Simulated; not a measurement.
# In5CoYS4Ru2, a composed functional: a self-consistent calculation at fixed positions

Program: an electronic-structure code (development build), plane waves with its own PAW datasets. The cell is a stack of two films. It was generated, and needn't be a real material.

## Input

Lengths are in Å, energies in eV and positions fractional. Keys for the starting density, mixing and convergence are left out.

```yaml
crystal:
  lattice:
    - [3.917066, 0.117951, -0.018077]
    - [-0.213908, -7.778488, -0.002646]
    - [-0.039722, 0.003207, 9.302331]
  atoms:
    - { symbol: In, position: [0.365904, 0.80798, 0.434137] }
    - { symbol: In, position: [0.931746, 0.812135, 0.138016] }
    - { symbol: In, position: [0.376944, 0.175688, 0.402604] }
    - { symbol: In, position: [0.921453, 0.183187, 0.134037] }
    - { symbol: Co, position: [0.41117, 0.965984, 0.133078] }
    - { symbol: In, position: [0.926122, 0.532085, 0.427696] }
    - { symbol: "Y", position: [0.461741, 0.499626, 0.130851] }
    - { symbol: S, position: [0.318771, 0.459462, 0.872081] }
    - { symbol: S, position: [0.864839, 0.469556, 0.732055] }
    - { symbol: S, position: [0.324936, 0.810788, 0.716215] }
    - { symbol: S, position: [0.777905, 0.095818, 0.908232] }
    - { symbol: Ru, position: [0.28436, 0.177654, 0.710698] }
    - { symbol: Ru, position: [0.799932, 0.790934, 0.888389] }
kpoints:
  mp_grid: { grid: [5, 3, 2], shift: [0.5, 0.0, 0.0] }
magnetization:
  spin_polarized: false
scf:
  occupations: { method: gaussian, width: 0.0525 }
  lower_state_search: "off"
hamiltonian:
  pseudopotentials: { kind: paw }
  xc: { exchange: { pbe: 0.87, b88: 0.13 }, correlation: lyp }
basis:
  ecutwfc: 420
```

## Result

- Free energy: -52325.4965 eV per cell, -4025.0382 eV per atom (its zero depends on the PAW datasets)
- Energy extrapolated to zero smearing: -52325.4863 eV per cell
- Valence electrons: 149
- k-points at the start of the run: 16
- Spin: not polarised

Electrons near each atom are the smooth valence density's integral over a sphere (radii in Å: In 1.40, Co 1.39, Y 1.40, S 1.32, Ru 1.40). The spheres may overlap, only waves up to 11 Å⁻¹ are summed, and the values aren't ionic charges.

| Atom | Electrons |
|---|---|
| In 1 | 11.52 |
| In 2 | 12.10 |
| In 3 | 11.43 |
| In 4 | 11.85 |
| Co 5 | 16.94 |
| In 6 | 11.47 |
| Y 7 | 8.97 |
| S 8 | 5.42 |
| S 9 | 5.22 |
| S 10 | 5.24 |
| S 11 | 5.43 |
| Ru 12 | 14.67 |
| Ru 13 | 15.08 |

Long-wave Fourier components of the smooth valence density, as its integral over the cell times exp(-iG·r), in electrons:

| h k l | d, Å | Re | Im |
|---|---|---|---|
| 0 0 1 | 9.302 | 16.3 | -12.8 |
| 0 1 0 | 7.769 | 19.8 | 7.00 |
| 0 1 -1 | 5.966 | 9.06 | 15.2 |
| 0 1 1 | 5.960 | 18.0 | 1.02 |
| 0 0 2 | 4.651 | -3.99 | -5.79 |
| 0 1 -2 | 3.992 | 4.85 | 26.5 |
| 0 1 2 | 3.989 | -13.6 | -3.69 |
| 1 0 0 | 3.912 | -5.64 | -10.7 |
| 0 2 0 | 3.884 | -9.12 | -0.47 |
| 1 0 -1 | 3.618 | 5.04 | 14.7 |
| 1 0 1 | 3.595 | 3.97 | 22.0 |
| 0 2 -1 | 3.586 | 2.24 | 23.4 |
| 0 2 1 | 3.583 | 8.17 | -0.97 |
| 1 -1 0 | 3.578 | 1.07 | -14.6 |

This state isn't known to be the ground state.
